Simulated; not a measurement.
# B4Zr2, r2SCAN: a self-consistent calculation at fixed positions

Program: an electronic-structure code (development build), plane waves with its own PAW datasets. The cell is a known structure type with other elements put in, at an estimated volume. It was generated, and needn't be a real material.

## Input

Lengths are in Å, energies in eV and positions fractional. Keys for the starting density, mixing and convergence are left out.

```yaml
crystal:
  lattice:
    - [0.0, 3.312271, 0.0]
    - [5.346572, -1.656135, 0.0]
    - [0.0, 0.0, -3.419252]
  atoms:
    - { symbol: B, position: [0.0, 0.0, 0.0] }
    - { symbol: B, position: [0.176, 0.352, 0.5] }
    - { symbol: B, position: [0.824, 0.648, 0.5] }
    - { symbol: B, position: [0.5, 0.0, 0.5] }
    - { symbol: Zr, position: [0.351, 0.702, 0.0] }
    - { symbol: Zr, position: [0.649, 0.298, 0.0] }
kpoints:
  mp_grid: { grid: [6, 4, 5], shift: [0.5, 0.0, 0.5] }
magnetization:
  spin_polarized: false
scf:
  occupations: { method: fermi_dirac }
  lower_state_search: "off"
hamiltonian:
  pseudopotentials: { kind: paw }
  xc: r2scan
basis:
  ecutwfc: 500
```

## Result

- Free energy: -9014.0326 eV per cell, -1502.3388 eV per atom (its zero depends on the PAW datasets)
- Energy extrapolated to zero smearing: -9014.0227 eV per cell
- Valence electrons: 36
- k-points at the start of the run: 36
- Spin: not polarised

Electrons near each atom are the smooth valence density's integral over a sphere (radii in Å: B 1.15, Zr 1.40). The spheres may overlap, only waves up to 11 Å⁻¹ are summed, and the values aren't ionic charges.

| Atom | Electrons |
|---|---|
| B 1 | 2.81 |
| B 2 | 2.84 |
| B 3 | 2.84 |
| B 4 | 2.76 |
| Zr 5 | 10.87 |
| Zr 6 | 10.87 |

Long-wave Fourier components of the smooth valence density, as its integral over the cell times exp(-iG·r), in electrons:

| h k l | d, Å | Re | Im |
|---|---|---|---|
| 0 1 0 | 5.347 | -3.73 | 0.00 |
| 0 0 1 | 3.419 | 10.7 | 0.00 |
| 1 0 0 | 3.164 | -6.30 | 0.00 |
| 1 -1 0 | 3.164 | -6.30 | 0.00 |
| 0 1 1 | 2.881 | -1.78 | 0.00 |
| 0 1 -1 | 2.881 | -1.78 | 0.00 |
| 0 2 0 | 2.673 | -7.11 | 0.00 |
| 1 1 0 | 2.426 | 6.59 | 0.00 |
| 1 -2 0 | 2.426 | 6.59 | 0.00 |
| 1 0 1 | 2.322 | -4.06 | 0.00 |
| 1 0 -1 | 2.322 | -4.06 | 0.00 |
| 1 -1 1 | 2.322 | -4.06 | 0.00 |
| 1 -1 -1 | 2.322 | -4.06 | 0.00 |
| 0 2 1 | 2.106 | -5.40 | 0.00 |

This state isn't known to be the ground state.
